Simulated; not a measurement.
# SnI4, PBE: a self-consistent calculation at fixed positions

Program: an electronic-structure code (development build), plane waves with its own PAW datasets. The cell is strained, with displaced atoms. It was generated, and needn't be a real material.

## Input

Lengths are in Å, energies in eV and positions fractional. Keys for the starting density, mixing and convergence are left out.

```yaml
crystal:
  lattice:
    - [6.374669, -0.050716, 0.034478]
    - [-0.050716, 6.18105, -0.045365]
    - [0.034478, -0.045365, 6.154005]
  atoms:
    - { symbol: Sn, position: [0.00543, 0.012683, 0.005721] }
    - { symbol: I, position: [0.257939, 0.25061, 0.248939] }
    - { symbol: I, position: [0.75763, 0.750309, 0.256038] }
    - { symbol: I, position: [0.282229, 0.739298, 0.754533] }
    - { symbol: I, position: [0.737696, 0.257323, 0.768068] }
kpoints:
  mp_grid: { grid: [3, 3, 3], shift: [0.5, 0.5, 0.5] }
magnetization:
  spin_polarized: false
scf:
  occupations: { method: fermi_dirac, width: 0.0834 }
  lower_state_search: "off"
hamiltonian:
  pseudopotentials: { kind: paw }
  xc: pbe
basis:
  ecutwfc: 420
```

## Result

- Free energy: -36077.3277 eV per cell, -7215.4655 eV per atom (its zero depends on the PAW datasets)
- Energy extrapolated to zero smearing: -36077.3251 eV per cell
- Valence electrons: 82
- k-points at the start of the run: 14
- Spin: not polarised

Electrons near each atom are the smooth valence density's integral over a sphere (radii in Å: Sn 1.40, I 1.40). The spheres may overlap, only waves up to 11 Å⁻¹ are summed, and the values aren't ionic charges.

| Atom | Electrons |
|---|---|
| Sn 1 | 12.15 |
| I 2 | 15.08 |
| I 3 | 15.06 |
| I 4 | 15.02 |
| I 5 | 15.05 |

Long-wave Fourier components of the smooth valence density, as its integral over the cell times exp(-iG·r), in electrons:

| h k l | d, Å | Re | Im |
|---|---|---|---|
| 1 0 0 | 6.374 | 7.82 | -0.17 |
| 0 1 0 | 6.180 | 10.2 | -0.89 |
| 0 0 1 | 6.153 | 13.5 | -0.51 |
| 1 -1 0 | 4.473 | 10.7 | 1.19 |
| 1 0 1 | 4.451 | 9.77 | -3.80 |
| 1 0 -1 | 4.403 | 10.0 | 4.16 |
| 1 1 0 | 4.402 | 9.96 | -1.17 |
| 0 1 -1 | 4.393 | 10.1 | -0.69 |
| 0 1 1 | 4.329 | 9.81 | -4.30 |
| 1 -1 1 | 3.650 | 4.61 | -46.3 |
| 1 -1 -1 | 3.587 | 10.0 | 46.5 |
| 1 1 -1 | 3.585 | 8.81 | -46.8 |
| 1 1 1 | 3.575 | 13.5 | 44.6 |
| 2 0 0 | 3.187 | -33.0 | 4.05 |

This state isn't known to be the ground state.
